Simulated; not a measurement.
# SO2Sm2, PBEsol +U with spin-orbit coupling: a self-consistent calculation at fixed positions

Program: an electronic-structure code (development build), plane waves with its own PAW datasets. The cell matches entry 4124660 of the Crystallography Open Database, at 1.012 times its volume per atom.

## Input

Lengths are in Å, energies in eV and positions fractional. Keys for the starting density, mixing and convergence are left out.

```yaml
crystal:
  lattice:
    - [1.954658, 3.385564, 0.0]
    - [-1.954658, 3.385564, 0.0]
    - [0.0, 0.0, 6.74446]
  atoms:
    - { symbol: S, position: [0.0, 0.0, 0.0] }
    - { symbol: O, position: [0.3333, 0.3334, 0.64] }
    - { symbol: O, position: [0.6667, 0.6666, 0.36] }
    - { symbol: Sm, position: [0.3333, 0.3334, 0.29], spin: 5, spin_axis: [0.5, 0.86603, 0.0] }
    - { symbol: Sm, position: [0.6667, 0.6666, 0.71], spin: 5, spin_axis: [0.5, 0.86603, 0.0] }
kpoints:
  mp_grid: { grid: [5, 5, 3], shift: [0.0, 0.0, 0.5] }
magnetization:
  noncollinear: true
  spin_orbit: true
scf:
  occupations: { method: fermi_dirac }
hamiltonian:
  pseudopotentials: { kind: paw_fr }
  xc: pbesol
  hubbard:
    projectors: all-electron-ortho-atomic
    sites: [{ species: Sm, l: f, u_eff: 5.52 }]
basis:
  ecutwfc: 420
```

## Result

- Free energy: -18320.3063 eV per cell, -3664.0613 eV per atom (its zero depends on the PAW datasets)
- Energy extrapolated to zero smearing: -18320.3048 eV per cell
- Valence electrons: 50
- k-points at the start of the run: 38
- Spin: spinor wavefunctions
- Total spin moment of the cell: about (4.9, 8.6, 0.0) μB

Electrons near each atom are the smooth valence density's integral over a sphere (radii in Å: S 1.32, O 0.95, Sm 1.40). The spheres may overlap, only waves up to 11 Å⁻¹ are summed, and the values aren't ionic charges. The spin moments are the program's own, under a smooth weight round each atom that overlaps its neighbours', so an atom can show some of a neighbour's spin and they needn't add up to the total.

| Atom | Electrons | Spin moment (x, y, z), μB |
|---|---|---|
| S 1 | 5.36 | -0.02, -0.03, 0.00 |
| O 2 | 5.69 | 0.06, 0.10, 0.00 |
| O 3 | 5.69 | 0.06, 0.10, 0.00 |
| Sm 4 | 13.67 | 2.36, 4.08, 0.00 |
| Sm 5 | 13.67 | 2.36, 4.08, 0.00 |

Eigenvalues of the Hubbard occupation matrices (spin and orbital together):

- Sm 4 4f: 0.01 0.01 0.01 0.01 0.01 0.01 0.02 0.02 0.04 0.99 0.99 0.99 0.99 1.00
- Sm 5 4f: 0.01 0.01 0.01 0.01 0.01 0.01 0.02 0.02 0.04 0.99 0.99 0.99 0.99 1.00

Long-wave Fourier components of the smooth valence density, as its integral over the cell times exp(-iG·r), in electrons:

| h k l | d, Å | Re | Im |
|---|---|---|---|
| 0 0 1 | 6.745 | -8.84 | 0.00 |
| 0 1 0 | 3.386 | -11.3 | 0.00 |
| 1 0 0 | 3.386 | -11.3 | 0.00 |
| 1 1 0 | 3.386 | -11.3 | 0.00 |
| 0 0 2 | 3.372 | -15.3 | 0.00 |
| 0 1 1 | 3.026 | -0.56 | 0.00 |
| 0 1 -1 | 3.026 | 16.3 | 0.00 |
| 1 0 1 | 3.026 | -0.56 | 0.00 |
| 1 0 -1 | 3.026 | 16.3 | 0.00 |
| 1 1 1 | 3.026 | 16.3 | 0.00 |
| 1 1 -1 | 3.026 | -0.56 | 0.00 |
| 0 1 2 | 2.389 | 7.25 | 0.00 |
| 0 1 -2 | 2.389 | 8.86 | 0.00 |
| 1 0 2 | 2.389 | 7.24 | 0.00 |

This state isn't known to be the ground state. An open f shell has many self-consistent states, and a run often ends in a higher one.
